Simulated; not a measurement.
# Cr2O4Li2, a composed functional: a self-consistent calculation at fixed positions

Program: an electronic-structure code (development build), plane waves with its own PAW datasets. The cell is disordered. It was generated, and needn't be a real material.

## Input

Lengths are in Å, energies in eV and positions fractional. Keys for the starting density, mixing and convergence are left out.

```yaml
crystal:
  lattice:
    - [5.099564, -0.507732, 0.289822]
    - [0.123837, 3.617515, -0.104393]
    - [-0.052521, 0.412335, 4.860212]
  atoms:
    - { symbol: Cr, position: [0.758928, 0.186086, 0.629198] }
    - { symbol: Cr, position: [0.315681, 0.097927, 0.355354] }
    - { symbol: O, position: [0.087368, 0.566862, 0.468163] }
    - { symbol: O, position: [0.750826, 0.288334, 0.074987] }
    - { symbol: O, position: [0.62963, 0.77557, 0.20553] }
    - { symbol: O, position: [0.646162, 0.662483, 0.863655] }
    - { symbol: Li, position: [0.300383, 0.352617, 0.83656] }
    - { symbol: Li, position: [0.004488, 0.813199, 0.013333] }
kpoints:
  mp_grid: { grid: [4, 5, 4], shift: [0.0, 0.0, 0.0] }
magnetization:
  spin_polarized: false
scf:
  occupations: { method: fermi_dirac }
  lower_state_search: "off"
hamiltonian:
  pseudopotentials: { kind: paw }
  xc: { exchange: r2scan, correlation: pbe }
basis:
  ecutwfc: 500
```

## Result

- Free energy: -9436.4880 eV per cell, -1179.5610 eV per atom (its zero depends on the PAW datasets)
- Energy extrapolated to zero smearing: -9436.3449 eV per cell
- Valence electrons: 58
- k-points at the start of the run: 42
- Spin: not polarised

Electrons near each atom are the smooth valence density's integral over a sphere (radii in Å: Cr 1.40, O 0.95, Li 1.40). The spheres may overlap, only waves up to 11 Å⁻¹ are summed, and the values aren't ionic charges.

| Atom | Electrons |
|---|---|
| Cr 1 | 12.97 |
| Cr 2 | 13.00 |
| O 3 | 5.56 |
| O 4 | 5.47 |
| O 5 | 5.47 |
| O 6 | 5.57 |
| Li 7 | 2.92 |
| Li 8 | 3.04 |

Long-wave Fourier components of the smooth valence density, as the integral over the cell of the density times exp(-iG·r), in electrons:

| h k l | d, Å | Re | Im |
|---|---|---|---|
| 1 0 0 | 5.117 | -4.85 | 9.48 |
| 0 0 1 | 4.866 | -7.36 | -3.56 |
| 0 1 0 | 3.607 | 4.71 | -9.03 |
| 1 0 1 | 3.601 | -14.1 | 11.1 |
| 1 0 -1 | 3.456 | 7.93 | 4.99 |
| 1 -1 0 | 3.049 | -5.81 | -2.74 |
| 0 1 1 | 2.982 | -2.01 | 2.62 |
| 1 1 0 | 2.857 | -3.04 | -2.30 |
| 0 1 -1 | 2.821 | -8.05 | 13.0 |
| 1 -1 -1 | 2.612 | 16.8 | 3.33 |
| 2 0 0 | 2.559 | -16.6 | -2.96 |
| 1 -1 1 | 2.555 | 1.82 | -1.08 |
| 1 1 1 | 2.542 | -2.67 | 7.16 |
| 0 0 2 | 2.433 | 0.37 | 0.97 |

This state isn't known to be the ground state. Spin polarisation was switched off, and a magnetic state may lie much lower.
